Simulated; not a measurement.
# Tl2In2Se4, PBE: a self-consistent calculation at fixed positions

Program: an electronic-structure code (development build), plane waves with its own PAW datasets. The cell is a known structure type with other elements put in, then strained and with its atoms displaced. It was generated, and needn't be a real material.

## Input

Lengths are in Å, energies in eV and positions fractional. Keys for the starting density, mixing and convergence are left out.

```yaml
crystal:
  lattice:
    - [-4.021844, 4.024375, 3.394913]
    - [4.02402, -4.017764, 3.389666]
    - [4.044691, 4.040611, -3.387093]
  atoms:
    - { symbol: Tl, position: [0.257925, 0.266979, 0.002747] }
    - { symbol: Tl, position: [0.737218, 0.732123, 0.987469] }
    - { symbol: In, position: [0.739092, 0.254309, 0.499765] }
    - { symbol: In, position: [0.255833, 0.750802, 0.495468] }
    - { symbol: Se, position: [0.689603, 0.198724, 0.871337] }
    - { symbol: Se, position: [0.183524, 0.319878, 0.509759] }
    - { symbol: Se, position: [0.304373, 0.81527, 0.123033] }
    - { symbol: Se, position: [0.812486, 0.672632, 0.503498] }
kpoints:
  mp_grid: { grid: [4, 4, 3], shift: [0.5, 0.0, 0.0] }
magnetization:
  spin_polarized: false
scf:
  occupations: { method: fermi_dirac }
  lower_state_search: "off"
hamiltonian:
  pseudopotentials: { kind: paw }
  xc: pbe
basis:
  ecutwfc: 420
```

## Result

- Free energy: -55964.1814 eV per cell, -6995.5227 eV per atom (its zero depends on the PAW datasets)
- Energy extrapolated to zero smearing: -55964.1805 eV per cell
- Valence electrons: 116
- k-points at the start of the run: 24
- Spin: not polarised

Electrons near each atom are the smooth valence density's integral over a sphere (radii in Å: Tl 1.40, In 1.40, Se 1.40). The spheres may overlap, only waves up to 11 Å⁻¹ are summed, and the values aren't ionic charges.

| Atom | Electrons |
|---|---|
| Tl 1 | 11.17 |
| Tl 2 | 11.18 |
| In 3 | 11.40 |
| In 4 | 11.34 |
| Se 5 | 14.93 |
| Se 6 | 14.93 |
| Se 7 | 14.92 |
| Se 8 | 14.97 |

Long-wave Fourier components of the smooth valence density, as the integral over the cell of the density times exp(-iG·r), in electrons:

| h k l | d, Å | Re | Im |
|---|---|---|---|
| 0 0 1 | 5.720 | -8.81 | 1.86 |
| 1 -1 0 | 5.688 | -10.3 | -2.40 |
| 1 0 0 | 5.197 | -1.27 | -0.09 |
| 0 1 0 | 5.194 | -4.92 | -0.74 |
| 1 0 -1 | 5.191 | 1.17 | -0.60 |
| 0 1 -1 | 5.187 | -0.84 | 1.54 |
| 1 -1 -1 | 4.034 | 2.32 | -1.28 |
| 1 -1 1 | 4.032 | 1.48 | 1.06 |
| 1 1 -1 | 3.392 | 15.0 | 1.27 |
| 1 0 1 | 3.193 | -30.3 | -0.57 |
| 0 1 1 | 3.193 | 29.4 | -0.83 |
| 1 0 -2 | 3.189 | 30.2 | 0.60 |
| 0 1 -2 | 3.188 | -30.4 | 0.69 |
| 2 -1 0 | 3.181 | 31.0 | 0.75 |

This state isn't known to be the ground state.
